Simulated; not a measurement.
# PbK2S2O7C, r2SCAN: a self-consistent calculation at fixed positions

Program: an electronic-structure code (development build), plane waves with its own PAW datasets. The cell is a crystal's, with a point defect. It was generated, and needn't be a real material.

## Input

Lengths are in Å, energies in eV and positions fractional. Keys for the starting density, mixing and convergence are left out.

```yaml
crystal:
  lattice:
    - [1.723113, -5.215825, -0.120837]
    - [0.12553, 2.941053, -4.489104]
    - [5.57935, 5.501409, 0.097023]
  atoms:
    - { symbol: Pb, position: [0.99865, 0.002634, 0.990699] }
    - { symbol: K, position: [0.228154, 0.804506, 0.618169] }
    - { symbol: K, position: [0.812677, 0.203129, 0.393982] }
    - { symbol: S, position: [0.408725, 0.602821, 0.212999] }
    - { symbol: S, position: [0.618572, 0.408086, 0.78951] }
    - { symbol: O, position: [0.335021, 0.665932, 0.007264] }
    - { symbol: O, position: [0.650167, 0.335352, 0.990053] }
    - { symbol: O, position: [0.279505, 0.251568, 0.315589] }
    - { symbol: O, position: [0.728702, 0.708397, 0.304127] }
    - { symbol: O, position: [0.278449, 0.714915, 0.301742] }
    - { symbol: O, position: [0.686543, 0.752642, 0.683249] }
    - { symbol: O, position: [0.72592, 0.2945, 0.672595] }
    - { symbol: C, position: [0.241817, 0.27914, 0.690753] }
kpoints:
  mp_grid: { grid: [4, 4, 3], shift: [0.0, 0.0, 0.5] }
magnetization:
  spin_polarized: false
scf:
  occupations: { method: fermi_dirac, width: 0.0182 }
  lower_state_search: "off"
hamiltonian:
  pseudopotentials: { kind: paw }
  xc: r2scan
total_charge: 1
basis:
  ecutwfc: 500
```

## Result

- Free energy: -21049.2411 eV per cell, -1619.1724 eV per atom (its zero depends on the PAW datasets)
- Energy extrapolated to zero smearing: -21049.2391 eV per cell
- Valence electrons: 89
- k-points at the start of the run: 26
- Spin: not polarised

Electrons near each atom are the smooth valence density's integral over a sphere (radii in Å: Pb 1.40, K 1.40, S 1.32, O 0.95, C 1.06). The spheres may overlap, only waves up to 11 Å⁻¹ are summed, and the values aren't ionic charges.

| Atom | Electrons |
|---|---|
| Pb 1 | 11.64 |
| K 2 | 7.92 |
| K 3 | 7.92 |
| S 4 | 9.36 |
| S 5 | 8.28 |
| O 6 | 6.00 |
| O 7 | 5.95 |
| O 8 | 5.71 |
| O 9 | 5.95 |
| O 10 | 5.76 |
| O 11 | 5.70 |
| O 12 | 5.62 |
| C 13 | 3.50 |

Long-wave Fourier components of the smooth valence density, as its integral over the cell times exp(-iG·r), in electrons:

| h k l | d, Å | Re | Im |
|---|---|---|---|
| 0 0 1 | 6.851 | 1.20 | -1.35 |
| 1 -1 -1 | 4.652 | -0.71 | 1.56 |
| 0 1 0 | 4.552 | -1.72 | 2.20 |
| 1 0 0 | 4.537 | -3.43 | 1.70 |
| 1 0 -1 | 4.482 | 9.83 | -1.35 |
| 0 1 1 | 4.247 | 5.26 | 1.77 |
| 1 -1 0 | 4.111 | 4.77 | 2.12 |
| 1 -1 -2 | 3.630 | -1.93 | -4.49 |
| 0 1 -1 | 3.456 | -1.82 | -1.02 |
| 0 0 2 | 3.425 | -4.15 | 1.34 |
| 1 0 1 | 3.333 | -5.13 | -1.52 |
| 1 0 -2 | 3.269 | 14.2 | -2.62 |
| 0 1 2 | 3.083 | 17.5 | -3.31 |
| 1 -1 1 | 2.952 | 15.4 | -3.38 |

This state isn't known to be the ground state.
